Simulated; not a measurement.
# K2F4ZnO2Tl2S2Ca2, PBE: a self-consistent calculation at fixed positions

Program: an electronic-structure code (development build), plane waves with its own PAW datasets. The cell is a stack of two films. It was generated, and needn't be a real material.

## Input

Lengths are in Å, energies in eV and positions fractional. Keys for the starting density, mixing and convergence are left out.

```yaml
crystal:
  lattice:
    - [4.051245, 0.013537, -0.015317]
    - [-0.013537, -4.00739, 0.028028]
    - [-0.08, -0.146392, 21.028203]
  atoms:
    - { symbol: K, position: [0.425054, 0.679139, 0.048055] }
    - { symbol: K, position: [0.931327, 0.178583, 0.18118] }
    - { symbol: F, position: [0.940415, 0.680761, 0.277549] }
    - { symbol: F, position: [0.429827, 0.185452, 0.279306] }
    - { symbol: Zn, position: [0.427521, 0.675001, 0.275045] }
    - { symbol: F, position: [0.431166, 0.681025, 0.178049] }
    - { symbol: F, position: [0.924629, 0.167243, 0.053744] }
    - { symbol: O, position: [0.207481, 0.050531, 0.820941] }
    - { symbol: O, position: [0.718055, 0.548768, 0.821893] }
    - { symbol: Tl, position: [0.719785, 0.057496, 0.756466] }
    - { symbol: Tl, position: [0.231063, 0.547193, 0.88225] }
    - { symbol: S, position: [0.210481, 0.053821, 0.494563] }
    - { symbol: S, position: [0.71995, 0.553059, 0.496476] }
    - { symbol: Ca, position: [0.721335, 0.021976, 0.559854] }
    - { symbol: Ca, position: [0.220133, 0.546058, 0.430122] }
kpoints:
  mp_grid: { grid: [5, 5, 1], shift: [0.0, 0.5, 0.5] }
magnetization:
  spin_polarized: false
scf:
  occupations: { method: fermi_dirac }
  lower_state_search: "off"
hamiltonian:
  pseudopotentials: { kind: paw }
  xc: pbe
basis:
  ecutwfc: 420
```

## Result

- Free energy: -39093.4356 eV per cell, -2606.2290 eV per atom (its zero depends on the PAW datasets)
- Energy extrapolated to zero smearing: -39093.2984 eV per cell
- Valence electrons: 128
- k-points at the start of the run: 13
- Spin: not polarised

Electrons near each atom are the smooth valence density's integral over a sphere (radii in Å: K 1.40, F 0.96, Zn 1.40, O 0.95, Tl 1.40, S 1.32, Ca 1.40). The spheres may overlap, only waves up to 11 Å⁻¹ are summed, and the values aren't ionic charges.

| Atom | Electrons |
|---|---|
| K 1 | 7.81 |
| K 2 | 7.83 |
| F 3 | 6.70 |
| F 4 | 6.71 |
| Zn 5 | 11.51 |
| F 6 | 6.69 |
| F 7 | 6.65 |
| O 8 | 5.46 |
| O 9 | 5.46 |
| Tl 10 | 11.16 |
| Tl 11 | 11.17 |
| S 12 | 5.65 |
| S 13 | 5.65 |
| Ca 14 | 8.98 |
| Ca 15 | 8.94 |

Long-wave Fourier components of the smooth valence density, as its integral over the cell times exp(-iG·r), in electrons:

| h k l | d, Å | Re | Im |
|---|---|---|---|
| 0 0 1 | 21.026 | 2.80 | -13.4 |
| 0 0 2 | 10.513 | -15.6 | 11.3 |
| 0 0 3 | 7.009 | -29.9 | 6.64 |
| 0 0 4 | 5.257 | 26.1 | -23.9 |
| 0 0 5 | 4.205 | -6.80 | -22.4 |
| 1 0 0 | 4.051 | -8.26 | -4.36 |
| 0 1 0 | 4.007 | -3.80 | 8.85 |
| 1 0 -1 | 3.983 | 14.5 | -11.8 |
| 1 0 1 | 3.972 | -10.7 | 0.61 |
| 0 1 1 | 3.946 | 5.42 | 11.8 |
| 0 1 -1 | 3.926 | -15.8 | -11.9 |
| 1 0 -2 | 3.790 | -9.77 | -4.53 |
| 1 0 2 | 3.771 | 27.9 | -4.26 |
| 0 1 2 | 3.762 | -10.4 | -22.2 |

This state isn't known to be the ground state.
